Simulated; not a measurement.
# P4Tl4O16As, a composed functional: a self-consistent calculation at fixed positions

Program: an electronic-structure code (development build), plane waves with its own PAW datasets. The cell is a crystal's, with a point defect. It was generated, and needn't be a real material.

## Input

Lengths are in Å, energies in eV and positions fractional. Keys for the starting density, mixing and convergence are left out.

```yaml
crystal:
  lattice:
    - [8.190102, 4.026136, 0.043354]
    - [2.712766, -3.991244, -0.012501]
    - [-0.020219, -0.035688, -7.369566]
  atoms:
    - { symbol: P, position: [0.189371, 0.444565, 0.734932] }
    - { symbol: P, position: [0.673842, 0.987243, 0.743553] }
    - { symbol: P, position: [0.318396, 0.00861, 0.251384] }
    - { symbol: P, position: [0.817988, 0.498724, 0.24039] }
    - { symbol: Tl, position: [0.002138, 0.005627, 0.985789] }
    - { symbol: Tl, position: [0.492154, 0.514753, 0.009673] }
    - { symbol: Tl, position: [0.00587, 0.988394, 0.50304] }
    - { symbol: Tl, position: [0.530508, 0.49772, 0.514373] }
    - { symbol: O, position: [0.343003, 0.424023, 0.73908] }
    - { symbol: O, position: [0.859364, 0.933108, 0.755806] }
    - { symbol: O, position: [0.140422, 0.060158, 0.229056] }
    - { symbol: O, position: [0.659349, 0.582249, 0.256568] }
    - { symbol: O, position: [0.388483, 0.327235, 0.259487] }
    - { symbol: O, position: [0.862931, 0.823547, 0.24022] }
    - { symbol: O, position: [0.112092, 0.216816, 0.754748] }
    - { symbol: O, position: [0.602999, 0.702877, 0.739437] }
    - { symbol: O, position: [0.120603, 0.650181, 0.946584] }
    - { symbol: O, position: [0.620037, 0.168123, 0.913387] }
    - { symbol: O, position: [0.378068, 0.858055, 0.435764] }
    - { symbol: O, position: [0.867352, 0.387038, 0.441607] }
    - { symbol: O, position: [0.366102, 0.899732, 0.056925] }
    - { symbol: O, position: [0.8806, 0.349187, 0.076744] }
    - { symbol: O, position: [0.102751, 0.639502, 0.562586] }
    - { symbol: O, position: [0.612398, 0.134626, 0.558304] }
    - { symbol: As, position: [0.792272, 0.413202, 0.685605] }
kpoints:
  mp_grid: { grid: [2, 4, 3], shift: [0.5, 0.0, 0.0] }
magnetization:
  spin_polarized: false
scf:
  occupations: { method: fermi_dirac }
  lower_state_search: "off"
hamiltonian:
  pseudopotentials: { kind: paw }
  xc: { exchange: rpbe, correlation: pbe }
basis:
  ecutwfc: 420
```

## Result

- Free energy: -62823.6657 eV per cell, -2512.9466 eV per atom (its zero depends on the PAW datasets)
- Energy extrapolated to zero smearing: -62823.5726 eV per cell
- Valence electrons: 183
- k-points at the start of the run: 12
- Spin: not polarised

Electrons near each atom are the smooth valence density's integral over a sphere (radii in Å: P 1.39, Tl 1.40, O 0.95, As 1.40). The spheres may overlap, only waves up to 11 Å⁻¹ are summed, and the values aren't ionic charges.

| Atom | Electrons |
|---|---|
| P 1 | 9.53 |
| P 2 | 8.58 |
| P 3 | 8.07 |
| P 4 | 9.55 |
| Tl 5 | 11.67 |
| Tl 6 | 11.37 |
| Tl 7 | 11.60 |
| Tl 8 | 11.79 |
| O 9 | 6.05 |
| O 10 | 5.78 |
| O 11 | 5.81 |
| O 12 | 6.00 |
| O 13 | 5.68 |
| O 14 | 5.74 |
| O 15 | 6.07 |
| O 16 | 5.91 |
| O 17 | 5.70 |
| O 18 | 5.89 |
| O 19 | 5.82 |
| O 20 | 5.89 |
| O 21 | 5.85 |
| O 22 | 5.99 |
| O 23 | 5.89 |
| O 24 | 5.99 |
| As 25 | 14.28 |

Long-wave Fourier components of the smooth valence density, as its integral over the cell times exp(-iG·r), in electrons:

| h k l | d, Å | Re | Im |
|---|---|---|---|
| 1 0 0 | 9.037 | 4.05 | 15.0 |
| 0 0 1 | 7.369 | -6.04 | 14.1 |
| 1 0 -1 | 5.740 | 11.3 | -11.7 |
| 1 0 1 | 5.683 | -9.50 | -5.20 |
| 0 1 0 | 4.779 | -10.5 | -6.57 |
| 2 0 0 | 4.518 | 17.3 | 2.94 |
| 1 1 0 | 4.491 | 33.0 | -13.7 |
| 0 1 1 | 4.021 | 14.3 | -7.46 |
| 1 -1 0 | 4.000 | 18.6 | -10.7 |
| 0 1 -1 | 3.998 | -1.13 | 9.52 |
| 2 0 -1 | 3.869 | -15.6 | 6.42 |
| 1 1 1 | 3.837 | -13.3 | 6.52 |
| 2 0 1 | 3.835 | 21.6 | -2.44 |
| 1 1 -1 | 3.833 | 15.3 | 0.86 |

This state isn't known to be the ground state.
